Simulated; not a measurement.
# Pd3Mn, HSE06: a self-consistent calculation at fixed positions

Program: an electronic-structure code (development build), plane waves with its own PAW datasets. The cell is a known structure type with other elements put in, then strained and with its atoms displaced. It was generated, and needn't be a real material.

## Input

Lengths are in Å, energies in eV and positions fractional. Keys for the starting density, mixing and convergence are left out.

```yaml
crystal:
  lattice:
    - [3.753545, 0.117778, 0.01834]
    - [0.117778, 3.917015, 0.009006]
    - [0.01834, 0.009006, 3.83457]
  atoms:
    - { symbol: Pd, position: [0.973682, 0.446011, 0.405744], spin: 1.0 }
    - { symbol: Pd, position: [0.454852, 0.007913, 0.522332], spin: -1.0 }
    - { symbol: Pd, position: [0.549845, 0.502653, 0.954301], spin: 1.0 }
    - { symbol: Mn, position: [0.066023, 0.045353, 0.019732], spin: -4.5 }
kpoints:
  mp_grid: { grid: [3, 3, 3], shift: [0, 0, 0] }
magnetization:
  spin_polarized: true
scf:
  occupations: { method: methfessel_paxton, width: 0.0534 }
hamiltonian:
  pseudopotentials: { kind: paw }
  xc: hse06
basis:
  ecutwfc: 420
```

## Result

The hybrid ran on the mesh above. Its free energy and density were then corrected to a 5×5×5 mesh, by adding the change that a PBE run showed between the two meshes.

- Free energy: -24823.6357 eV per cell, -6205.9089 eV per atom (its zero depends on the PAW datasets)
- Valence electrons: 69
- k-points at the start of the run: 14
- Spin: collinear
- Total spin moment of the cell: about -4.8 μB

Electrons near each atom are the smooth valence density's integral over a sphere (radii in Å: Pd 1.40, Mn 1.40). The spheres may overlap, only waves up to 11 Å⁻¹ are summed, and the values aren't ionic charges. The spin moments are the program's own, from other spheres that don't overlap.

| Atom | Electrons | Spin moment, μB |
|---|---|---|
| Pd 1 | 17.83 | -0.25 |
| Pd 2 | 17.69 | -0.20 |
| Pd 3 | 17.68 | -0.20 |
| Mn 4 | 14.73 | -3.90 |

Long-wave Fourier components of the smooth valence density, as its integral over the cell times exp(-iG·r), in electrons:

| h k l | d, Å | Re | Im |
|---|---|---|---|
| 0 1 0 | 3.911 | -1.72 | -8.43 |
| 0 0 1 | 3.834 | -0.17 | -3.33 |
| 1 0 0 | 3.748 | -1.93 | -2.12 |
| 1 1 0 | 2.793 | -2.35 | -17.9 |
| 0 1 1 | 2.744 | -5.72 | 3.96 |
| 0 1 -1 | 2.732 | -1.00 | -2.04 |
| 1 0 1 | 2.693 | 0.43 | -10.5 |
| 1 0 -1 | 2.668 | 0.48 | 12.0 |
| 1 -1 0 | 2.627 | -0.75 | -5.87 |
| 1 1 1 | 2.269 | 27.3 | 2.08 |
| 1 1 -1 | 2.247 | 30.9 | -7.19 |
| 1 -1 1 | 2.171 | 32.1 | 2.87 |
| 1 -1 -1 | 2.163 | 28.3 | -6.58 |
| 0 2 0 | 1.956 | 26.0 | -0.44 |

This state isn't known to be the ground state.
